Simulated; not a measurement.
# Ca3TiF6, r2SCAN: a self-consistent calculation at fixed positions

Program: an electronic-structure code (development build), plane waves with its own PAW datasets. The cell is a known structure type with other elements put in, at an estimated volume. It was generated, and needn't be a real material.

## Input

Lengths are in Å, energies in eV and positions fractional. Keys for the starting density, mixing and convergence are left out.

```yaml
crystal:
  lattice:
    - [0.0, 4.08879897, 4.08879897]
    - [4.08879897, 0.0, 4.08879897]
    - [4.08879897, 4.08879897, 0.0]
  atoms:
    - { symbol: Ca, position: [0.0, 0.0, 0.0] }
    - { symbol: Ca, position: [0.25, 0.25, 0.25] }
    - { symbol: Ca, position: [0.75, 0.75, 0.75] }
    - { symbol: Ti, position: [0.5, 0.5, 0.5] }
    - { symbol: F, position: [0.2838, 0.2838, 0.7162] }
    - { symbol: F, position: [0.7162, 0.7162, 0.2838] }
    - { symbol: F, position: [0.7162, 0.2838, 0.2838] }
    - { symbol: F, position: [0.2838, 0.7162, 0.7162] }
    - { symbol: F, position: [0.2838, 0.7162, 0.2838] }
    - { symbol: F, position: [0.7162, 0.2838, 0.7162] }
kpoints:
  mp_grid: { grid: [4, 4, 4], shift: [0.0, 0.0, 0.0] }
magnetization:
  spin_polarized: false
scf:
  occupations: { method: fermi_dirac }
  lower_state_search: "off"
hamiltonian:
  pseudopotentials: { kind: paw }
  xc: r2scan
basis:
  ecutwfc: 500
```

## Result

- Free energy: -12835.1794 eV per cell, -1283.5179 eV per atom (its zero depends on the PAW datasets)
- Energy extrapolated to zero smearing: -12835.0421 eV per cell
- Valence electrons: 84
- k-points at the start of the run: 8
- Spin: not polarised

Electrons near each atom are the smooth valence density's integral over a sphere (radii in Å: Ca 1.40, Ti 1.40, F 0.96). The spheres may overlap, only waves up to 11 Å⁻¹ are summed, and the values aren't ionic charges.

| Atom | Electrons |
|---|---|
| Ca 1 | 8.66 |
| Ca 2 | 8.41 |
| Ca 3 | 8.41 |
| Ti 4 | 14.39 |
| F 5 | 6.84 |
| F 6 | 6.84 |
| F 7 | 6.84 |
| F 8 | 6.84 |
| F 9 | 6.84 |
| F 10 | 6.84 |

Long-wave Fourier components of the smooth valence density, as its integral over the cell times exp(-iG·r), in electrons:

| h k l | d, Å | Re | Im |
|---|---|---|---|
| 0 0 1 | 4.721 | -9.95 | 0.00 |
| 0 1 0 | 4.721 | -9.95 | 0.00 |
| 1 0 0 | 4.721 | -9.95 | 0.00 |
| 1 1 1 | 4.721 | -9.95 | 0.00 |
| 0 1 1 | 4.089 | 15.4 | 0.00 |
| 1 0 1 | 4.089 | 15.4 | 0.00 |
| 1 1 0 | 4.089 | 15.4 | 0.00 |
| 0 1 -1 | 2.891 | 14.6 | 0.00 |
| 1 0 -1 | 2.891 | 14.6 | 0.00 |
| 1 1 2 | 2.891 | 14.6 | 0.00 |
| 1 2 1 | 2.891 | 14.6 | 0.00 |
| 1 -1 0 | 2.891 | 14.6 | 0.00 |
| 2 1 1 | 2.891 | 14.6 | 0.00 |
| 1 1 -1 | 2.466 | 0.16 | 0.00 |

This state isn't known to be the ground state.
